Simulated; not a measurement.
# NaTlCa2, a composed functional: a self-consistent calculation at fixed positions

Program: an electronic-structure code (development build), plane waves with its own PAW datasets. The cell is a known structure type with other elements put in, then strained and with its atoms displaced. It was generated, and needn't be a real material.

## Input

Lengths are in Å, energies in eV and positions fractional. Keys for the starting density, mixing and convergence are left out.

```yaml
crystal:
  lattice:
    - [1.887045, 3.230498, -0.007934]
    - [-1.855267, 3.21215, -0.014065]
    - [0.011455, -0.023729, 6.92822]
  atoms:
    - { symbol: Na, position: [0.004728, 0.002286, 0.994874] }
    - { symbol: Tl, position: [0.008549, 0.992277, 0.499293] }
    - { symbol: Ca, position: [0.35418, 0.312487, 0.245677] }
    - { symbol: Ca, position: [0.686629, 0.668306, 0.74526] }
kpoints:
  mp_grid: { grid: [6, 6, 3], shift: [0.0, 0.0, 0.0] }
magnetization:
  spin_polarized: false
scf:
  occupations: { method: cold, width: 0.1052 }
  lower_state_search: "off"
hamiltonian:
  pseudopotentials: { kind: paw }
  xc: { exchange: r2scan, correlation: pbe }
basis:
  ecutwfc: 500
```

## Result

- Free energy: -16585.1818 eV per cell, -4146.2955 eV per atom (its zero depends on the PAW datasets)
- Energy extrapolated to zero smearing: -16585.1793 eV per cell
- Valence electrons: 42
- k-points at the start of the run: 56
- Spin: not polarised

Electrons near each atom are the smooth valence density's integral over a sphere (radii in Å: Na 1.40, Tl 1.40, Ca 1.40). The spheres may overlap, only waves up to 11 Å⁻¹ are summed, and the values aren't ionic charges.

| Atom | Electrons |
|---|---|
| Na 1 | 8.60 |
| Tl 2 | 11.73 |
| Ca 3 | 8.71 |
| Ca 4 | 8.74 |

Long-wave Fourier components of the smooth valence density, as its integral over the cell times exp(-iG·r), in electrons:

| h k l | d, Å | Re | Im |
|---|---|---|---|
| 0 0 1 | 6.928 | -3.12 | 0.22 |
| 0 0 2 | 3.464 | 2.42 | -0.20 |
| 1 0 0 | 3.250 | 8.42 | 0.16 |
| 0 1 0 | 3.222 | 9.08 | -0.04 |
| 1 1 0 | 3.221 | 7.72 | 0.11 |
| 1 0 -1 | 2.943 | 9.10 | -1.50 |
| 1 0 1 | 2.942 | -9.72 | 1.29 |
| 0 1 -1 | 2.929 | 9.55 | -0.28 |
| 1 1 -1 | 2.929 | -9.30 | 0.43 |
| 0 1 1 | 2.915 | -10.0 | -1.10 |
| 1 1 1 | 2.913 | 8.83 | -0.43 |
| 1 0 -2 | 2.371 | 15.1 | -1.68 |
| 1 0 2 | 2.369 | 15.3 | -0.34 |
| 1 1 -2 | 2.367 | 15.7 | -1.33 |

This state isn't known to be the ground state.
